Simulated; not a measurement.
# Pt2Ga2, HSE06: a self-consistent calculation at fixed positions

Program: an electronic-structure code (development build), plane waves with its own PAW datasets. The cell is a known structure type with other elements put in, at an estimated volume. It was generated, and needn't be a real material.

## Input

Lengths are in Å, energies in eV and positions fractional. Keys for the starting density, mixing and convergence are left out.

```yaml
crystal:
  lattice:
    - [1.908041, 3.30482, 0.0]
    - [-1.908041, 3.30482, 0.0]
    - [0.0, 0.0, 5.056078]
  atoms:
    - { symbol: Pt, position: [0.0, 0.0, 0.0] }
    - { symbol: Pt, position: [0.0, 0.0, 0.5] }
    - { symbol: Ga, position: [0.33333, 0.33334, 0.25] }
    - { symbol: Ga, position: [0.66666, 0.66667, 0.75] }
kpoints:
  mp_grid: { grid: [3, 3, 2], shift: [0, 0, 0] }
magnetization:
  spin_polarized: false
scf:
  occupations: { method: fermi_dirac }
hamiltonian:
  pseudopotentials: { kind: paw }
  xc: hse06
basis:
  ecutwfc: 420
```

## Result

The hybrid ran on the mesh above. Its free energy and density were then corrected to a 5×5×4 mesh, by adding the change that a PBE run showed between the two meshes.

- Free energy: -32619.8054 eV per cell, -8154.9513 eV per atom (its zero depends on the PAW datasets)
- Valence electrons: 62
- k-points at the start of the run: 6
- Spin: not polarised

Electrons near each atom are the smooth valence density's integral over a sphere (radii in Å: Pt 1.40, Ga 1.40). The spheres may overlap, only waves up to 11 Å⁻¹ are summed, and the values aren't ionic charges.

| Atom | Electrons |
|---|---|
| Pt 1 | 17.48 |
| Pt 2 | 17.48 |
| Ga 3 | 12.31 |
| Ga 4 | 12.31 |

Long-wave Fourier components of the smooth valence density, as the integral over the cell of the density times exp(-iG·r), in electrons:

| h k l | d, Å | Re | Im |
|---|---|---|---|
| 1 1 0 | 3.305 | 14.1 | 0.00 |
| 0 1 0 | 3.305 | 14.1 | 0.00 |
| 1 0 0 | 3.305 | 14.1 | 0.00 |
| 1 1 1 | 2.766 | 14.9 | 0.00 |
| 1 1 -1 | 2.766 | -14.9 | 0.00 |
| 0 1 1 | 2.766 | -14.9 | 0.00 |
| 0 1 -1 | 2.766 | 14.9 | 0.00 |
| 1 0 1 | 2.766 | -14.9 | 0.00 |
| 1 0 -1 | 2.766 | 14.9 | 0.00 |
| 0 0 2 | 2.528 | 1.60 | 0.00 |
| 0 1 2 | 2.008 | 19.8 | 0.00 |
| 0 1 -2 | 2.008 | 19.8 | 0.00 |
| 1 1 2 | 2.008 | 19.8 | 0.00 |
| 1 1 -2 | 2.008 | 19.8 | 0.00 |

This state isn't known to be the ground state.
